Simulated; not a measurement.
# ScRu, r2SCAN: a self-consistent calculation at fixed positions

Program: an electronic-structure code (development build), plane waves with its own PAW datasets. The cell matches entry 1523180 of the Crystallography Open Database, at 1.007 times its volume per atom.

## Input

Lengths are in Å, energies in eV and positions fractional. Keys for the starting density, mixing and convergence are left out.

```yaml
crystal:
  lattice:
    - [3.21009585, 0.0, 0.0]
    - [0.0, 3.21009585, 0.0]
    - [0.0, 0.0, 3.21009585]
  atoms:
    - { symbol: Sc, position: [0.5, 0.5, 0.5] }
    - { symbol: Ru, position: [0.0, 0.0, 0.0] }
kpoints:
  mp_grid: { grid: [6, 6, 6], shift: [0.0, 0.0, 0.0] }
magnetization:
  spin_polarized: false
scf:
  occupations: { method: fermi_dirac, width: 0.0237 }
  lower_state_search: "off"
hamiltonian:
  pseudopotentials: { kind: paw }
  xc: r2scan
basis:
  ecutwfc: 500
```

## Result

- Free energy: -8032.5192 eV per cell, -4016.2596 eV per atom (its zero depends on the PAW datasets)
- Energy extrapolated to zero smearing: -8032.5182 eV per cell
- Valence electrons: 27
- k-points at the start of the run: 20
- Spin: not polarised

Electrons near each atom are the smooth valence density's integral over a sphere (radii in Å: Sc 1.40, Ru 1.40). The spheres may overlap, only waves up to 11 Å⁻¹ are summed, and the values aren't ionic charges.

| Atom | Electrons |
|---|---|
| Sc 1 | 9.79 |
| Ru 2 | 15.21 |

Long-wave Fourier components of the smooth valence density, as its integral over the cell times exp(-iG·r), in electrons:

| h k l | d, Å | Re | Im |
|---|---|---|---|
| 0 0 1 | 3.210 | 3.61 | 0.00 |
| 0 1 0 | 3.210 | 3.61 | 0.00 |
| 1 0 0 | 3.210 | 3.61 | 0.00 |
| 0 1 1 | 2.270 | 11.8 | 0.00 |
| 0 1 -1 | 2.270 | 11.8 | 0.00 |
| 1 0 1 | 2.270 | 11.8 | 0.00 |
| 1 0 -1 | 2.270 | 11.8 | 0.00 |
| 1 1 0 | 2.270 | 11.8 | 0.00 |
| 1 -1 0 | 2.270 | 11.8 | 0.00 |
| 1 1 1 | 1.853 | 1.37 | 0.00 |
| 1 1 -1 | 1.853 | 1.37 | 0.00 |
| 1 -1 1 | 1.853 | 1.37 | 0.00 |
| 1 -1 -1 | 1.853 | 1.37 | 0.00 |
| 0 0 2 | 1.605 | 6.41 | 0.00 |

This state isn't known to be the ground state.
